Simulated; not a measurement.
# LiBiF6, r2SCAN: a self-consistent calculation at fixed positions

Program: an electronic-structure code (development build), plane waves with its own PAW datasets. The cell is strained, with displaced atoms. It was generated, and needn't be a real material.

## Input

Lengths are in Å, energies in eV and positions fractional. Keys for the starting density, mixing and convergence are left out.

```yaml
crystal:
  lattice:
    - [5.429479, 0.032344, 0.028742]
    - [-2.686728, 4.296803, -0.004001]
    - [0.007196, -2.864536, 4.634242]
  atoms:
    - { symbol: Li, position: [0.499464, 0.999187, 0.49777] }
    - { symbol: Bi, position: [0.994984, 0.992536, 0.001982] }
    - { symbol: F, position: [0.397705, 0.20364, 0.235101] }
    - { symbol: F, position: [0.023867, 0.422425, 0.24362] }
    - { symbol: F, position: [0.814684, 0.850928, 0.247927] }
    - { symbol: F, position: [0.598664, 0.779529, 0.759092] }
    - { symbol: F, position: [0.972834, 0.579328, 0.760132] }
    - { symbol: F, position: [0.187288, 0.161686, 0.756103] }
kpoints:
  mp_grid: { grid: [4, 5, 4], shift: [0.0, 0.0, 0.5] }
magnetization:
  spin_polarized: false
scf:
  occupations: { method: fermi_dirac }
  lower_state_search: "off"
hamiltonian:
  pseudopotentials: { kind: paw }
  xc: r2scan
basis:
  ecutwfc: 500
```

## Result

- Free energy: -17474.2374 eV per cell, -2184.2797 eV per atom (its zero depends on the PAW datasets)
- Energy extrapolated to zero smearing: -17474.2374 eV per cell
- Valence electrons: 60
- k-points at the start of the run: 40
- Spin: not polarised

Electrons near each atom are the smooth valence density's integral over a sphere (radii in Å: Li 1.40, Bi 1.40, F 0.96). The spheres may overlap, only waves up to 11 Å⁻¹ are summed, and the values aren't ionic charges.

| Atom | Electrons |
|---|---|
| Li 1 | 2.30 |
| Bi 2 | 14.12 |
| F 3 | 6.76 |
| F 4 | 6.79 |
| F 5 | 6.83 |
| F 6 | 6.76 |
| F 7 | 6.82 |
| F 8 | 6.77 |

Long-wave Fourier components of the smooth valence density, as the integral over the cell of the density times exp(-iG·r), in electrons:

| h k l | d, Å | Re | Im |
|---|---|---|---|
| 0 0 1 | 4.641 | 10.5 | -0.15 |
| 1 0 0 | 4.401 | 15.4 | 0.28 |
| 1 -1 0 | 4.333 | 15.4 | -0.10 |
| 0 1 -1 | 4.114 | 15.4 | 1.32 |
| 1 -1 1 | 3.832 | 10.0 | 0.13 |
| 1 0 -1 | 3.829 | 9.28 | 0.33 |
| 0 1 0 | 3.674 | 10.1 | 0.37 |
| 1 0 1 | 2.796 | 10.7 | -0.22 |
| 1 -1 -1 | 2.760 | 10.2 | -0.91 |
| 2 -1 0 | 2.715 | -5.18 | 0.27 |
| 0 1 -2 | 2.703 | 11.0 | 0.70 |
| 1 1 -1 | 2.554 | -4.54 | 0.59 |
| 1 -2 1 | 2.528 | -5.21 | -1.13 |
| 1 -1 2 | 2.385 | -1.72 | -0.40 |

This state isn't known to be the ground state.
